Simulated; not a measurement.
# Co2Ag2S2, a composed functional: a self-consistent calculation at fixed positions

Program: an electronic-structure code (development build), plane waves with its own PAW datasets. The cell is a known structure type with other elements put in, then strained and with its atoms displaced. It was generated, and needn't be a real material.

## Input

Lengths are in Å, energies in eV and positions fractional. Keys for the starting density, mixing and convergence are left out.

```yaml
crystal:
  lattice:
    - [4.001123, -0.016716, 0.07792]
    - [-0.016573, 3.703805, -0.080779]
    - [0.119775, -0.125237, 5.80701]
  atoms:
    - { symbol: Co, position: [0.259272, 0.773027, 0.102089] }
    - { symbol: Co, position: [0.729368, 0.244674, 0.892333] }
    - { symbol: Ag, position: [0.262425, 0.314743, 0.434449] }
    - { symbol: Ag, position: [0.720665, 0.73266, 0.553661] }
    - { symbol: S, position: [0.256244, 0.215474, 0.853416] }
    - { symbol: S, position: [0.753212, 0.72484, 0.130228] }
kpoints:
  mp_grid: { grid: [5, 5, 3], shift: [0.0, 0.0, 0.0] }
magnetization:
  spin_polarized: false
scf:
  occupations: { method: cold, width: 0.0181 }
  lower_state_search: "off"
hamiltonian:
  pseudopotentials: { kind: paw }
  xc: { exchange: { rpw86: 0.53, rpbe: 0.47 }, correlation: vwn5 }
basis:
  ecutwfc: 420
```

## Result

- Free energy: -27541.7215 eV per cell, -4590.2869 eV per atom (its zero depends on the PAW datasets)
- Energy extrapolated to zero smearing: -27541.7213 eV per cell
- Valence electrons: 84
- k-points at the start of the run: 38
- Spin: not polarised

Electrons near each atom are the smooth valence density's integral over a sphere (radii in Å: Co 1.39, Ag 1.40, S 1.32). The spheres may overlap, only waves up to 11 Å⁻¹ are summed, and the values aren't ionic charges.

| Atom | Electrons |
|---|---|
| Co 1 | 17.55 |
| Co 2 | 17.61 |
| Ag 3 | 18.23 |
| Ag 4 | 18.22 |
| S 5 | 6.05 |
| S 6 | 6.03 |

Long-wave Fourier components of the smooth valence density, as its integral over the cell times exp(-iG·r), in electrons:

| h k l | d, Å | Re | Im |
|---|---|---|---|
| 0 0 1 | 5.800 | -0.56 | -0.43 |
| 1 0 0 | 3.999 | -6.65 | -0.31 |
| 0 1 0 | 3.701 | -4.60 | 0.98 |
| 1 0 1 | 3.355 | -20.1 | -1.47 |
| 1 0 -1 | 3.232 | 22.4 | 0.84 |
| 0 1 -1 | 3.183 | -3.00 | -2.40 |
| 0 1 1 | 3.061 | 18.6 | 0.63 |
| 0 0 2 | 2.900 | 23.4 | 1.48 |
| 1 -1 0 | 2.726 | 3.14 | 1.44 |
| 1 1 0 | 2.706 | -2.19 | 0.88 |
| 1 -1 1 | 2.525 | -34.2 | -7.00 |
| 1 1 -1 | 2.457 | 33.1 | -3.05 |
| 1 1 1 | 2.448 | 34.2 | -1.73 |
| 1 -1 -1 | 2.413 | -35.8 | -5.24 |

This state isn't known to be the ground state.
